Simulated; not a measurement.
# OsO2K2Cl4, a composed functional: a self-consistent calculation at fixed positions

Program: an electronic-structure code (development build), plane waves with its own PAW datasets. The cell matches entry 1010629 of the Crystallography Open Database, at 0.962 times its volume per atom.

## Input

Lengths are in Å, energies in eV and positions fractional. Keys for the starting density, mixing and convergence are left out.

```yaml
crystal:
  lattice:
    - [-3.44980312, 3.44980312, 4.31842308]
    - [3.44980312, -3.44980312, 4.31842308]
    - [3.44980312, 3.44980312, -4.31842308]
  atoms:
    - { symbol: Os, position: [0.0, 0.0, 0.0] }
    - { symbol: O, position: [0.212, 0.212, 0.0] }
    - { symbol: O, position: [0.788, 0.788, 0.0] }
    - { symbol: K, position: [0.75, 0.25, 0.5] }
    - { symbol: K, position: [0.25, 0.75, 0.5] }
    - { symbol: Cl, position: [0.23, 0.23, 0.46] }
    - { symbol: Cl, position: [0.23, 0.77, 0.0] }
    - { symbol: Cl, position: [0.77, 0.77, 0.54] }
    - { symbol: Cl, position: [0.77, 0.23, 0.0] }
kpoints:
  mp_grid: { grid: [4, 4, 4], shift: [0.0, 0.0, 0.0] }
magnetization:
  spin_polarized: false
scf:
  occupations: { method: fermi_dirac }
  lower_state_search: "off"
hamiltonian:
  pseudopotentials: { kind: paw }
  xc:
    exchange: { pbe: { weight: 1.0, kappa: 1.163, mu: 0.2372 } }
    correlation: pbe
basis:
  ecutwfc: 420
```

## Result

- Free energy: -19999.7330 eV per cell, -2222.1926 eV per atom (its zero depends on the PAW datasets)
- Energy extrapolated to zero smearing: -19999.7277 eV per cell
- Valence electrons: 74
- k-points at the start of the run: 13
- Spin: not polarised

Electrons near each atom are the smooth valence density's integral over a sphere (radii in Å: Os 1.40, O 0.95, K 1.40, Cl 1.28). The spheres may overlap, only waves up to 11 Å⁻¹ are summed, and the values aren't ionic charges.

| Atom | Electrons |
|---|---|
| Os 1 | 15.79 |
| O 2 | 5.58 |
| O 3 | 5.58 |
| K 4 | 7.81 |
| K 5 | 7.81 |
| Cl 6 | 6.38 |
| Cl 7 | 6.38 |
| Cl 8 | 6.38 |
| Cl 9 | 6.38 |

Long-wave Fourier components of the smooth valence density, as its integral over the cell times exp(-iG·r), in electrons:

| h k l | d, Å | Re | Im |
|---|---|---|---|
| 0 1 0 | 5.391 | 18.4 | 0.00 |
| 0 1 -1 | 5.391 | 18.4 | 0.00 |
| 1 0 0 | 5.391 | 18.4 | 0.00 |
| 1 0 -1 | 5.391 | 18.4 | 0.00 |
| 0 0 1 | 4.879 | 9.81 | 0.00 |
| 1 -1 0 | 4.879 | 9.81 | 0.00 |
| 1 1 -1 | 4.318 | 9.73 | 0.00 |
| 1 -1 1 | 3.450 | 14.7 | 0.00 |
| 1 -1 -1 | 3.450 | 14.7 | 0.00 |
| 0 2 -1 | 3.234 | 12.2 | 0.00 |
| 1 1 0 | 3.234 | 12.2 | 0.00 |
| 1 1 -2 | 3.234 | 12.2 | 0.00 |
| 2 0 -1 | 3.234 | 12.2 | 0.00 |
| 0 1 1 | 2.906 | 8.91 | 0.00 |

This state isn't known to be the ground state.
